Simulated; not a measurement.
# La2Lu2S6, r2SCAN: a self-consistent calculation at fixed positions

Program: an electronic-structure code (development build), plane waves with its own PAW datasets. The cell is a known structure type with other elements put in, then strained and with its atoms displaced. It was generated, and needn't be a real material.

## Input

Lengths are in Å, energies in eV and positions fractional. Keys for the starting density, mixing and convergence are left out.

```yaml
crystal:
  lattice:
    - [3.812828, -0.112014, 0.041575]
    - [2.088705, -6.683711, -0.160979]
    - [-0.102604, -0.275647, -9.450193]
  atoms:
    - { symbol: La, position: [0.736238, 0.500501, 0.75138] }
    - { symbol: La, position: [0.258394, 0.497044, 0.255659] }
    - { symbol: Lu, position: [0.998373, 0.001003, 0.000394] }
    - { symbol: Lu, position: [0.996007, 0.006026, 0.49189] }
    - { symbol: S, position: [0.353073, 0.291857, 0.932786] }
    - { symbol: S, position: [0.639977, 0.718489, 0.439058] }
    - { symbol: S, position: [0.662165, 0.705868, 0.064268] }
    - { symbol: S, position: [0.350778, 0.295294, 0.560181] }
    - { symbol: S, position: [0.080793, 0.824509, 0.750837] }
    - { symbol: S, position: [0.909626, 0.17729, 0.246074] }
kpoints:
  mp_grid: { grid: [5, 3, 2], shift: [0.5, 0.5, 0.0] }
magnetization:
  spin_polarized: false
scf:
  occupations: { method: fermi_dirac, width: 0.0598 }
  lower_state_search: "off"
hamiltonian:
  pseudopotentials: { kind: paw }
  xc: r2scan
basis:
  ecutwfc: 500
```

## Result

- Free energy: -47475.4777 eV per cell, -4747.5478 eV per atom (its zero depends on the PAW datasets)
- Energy extrapolated to zero smearing: -47475.4777 eV per cell
- Valence electrons: 108
- k-points at the start of the run: 16
- Spin: not polarised

Electrons near each atom are the smooth valence density's integral over a sphere (radii in Å: La 1.40, Lu 1.40, S 1.32). The spheres may overlap, only waves up to 11 Å⁻¹ are summed, and the values aren't ionic charges.

| Atom | Electrons |
|---|---|
| La 1 | 8.15 |
| La 2 | 8.15 |
| Lu 3 | 22.77 |
| Lu 4 | 22.82 |
| S 5 | 5.44 |
| S 6 | 5.40 |
| S 7 | 5.41 |
| S 8 | 5.40 |
| S 9 | 5.47 |
| S 10 | 5.53 |

Long-wave Fourier components of the smooth valence density, as the integral over the cell of the density times exp(-iG·r), in electrons:

| h k l | d, Å | Re | Im |
|---|---|---|---|
| 0 0 1 | 9.437 | -0.24 | -1.17 |
| 0 1 0 | 6.611 | 27.5 | -1.04 |
| 0 1 1 | 5.567 | -1.62 | -0.71 |
| 0 1 -1 | 5.274 | 1.72 | 1.77 |
| 0 0 2 | 4.718 | 31.3 | 2.60 |
| 0 1 2 | 3.950 | 44.4 | 0.91 |
| 0 1 -2 | 3.740 | 42.9 | -2.17 |
| 1 1 0 | 3.716 | 35.6 | 0.26 |
| 1 0 0 | 3.604 | 34.5 | 0.90 |
| 1 1 -1 | 3.467 | -2.19 | 0.89 |
| 1 1 1 | 3.449 | 2.12 | -0.60 |
| 1 0 -1 | 3.411 | 2.59 | 1.40 |
| 1 0 1 | 3.324 | -1.57 | -0.84 |
| 0 2 0 | 3.306 | 30.5 | -1.00 |

This state isn't known to be the ground state.
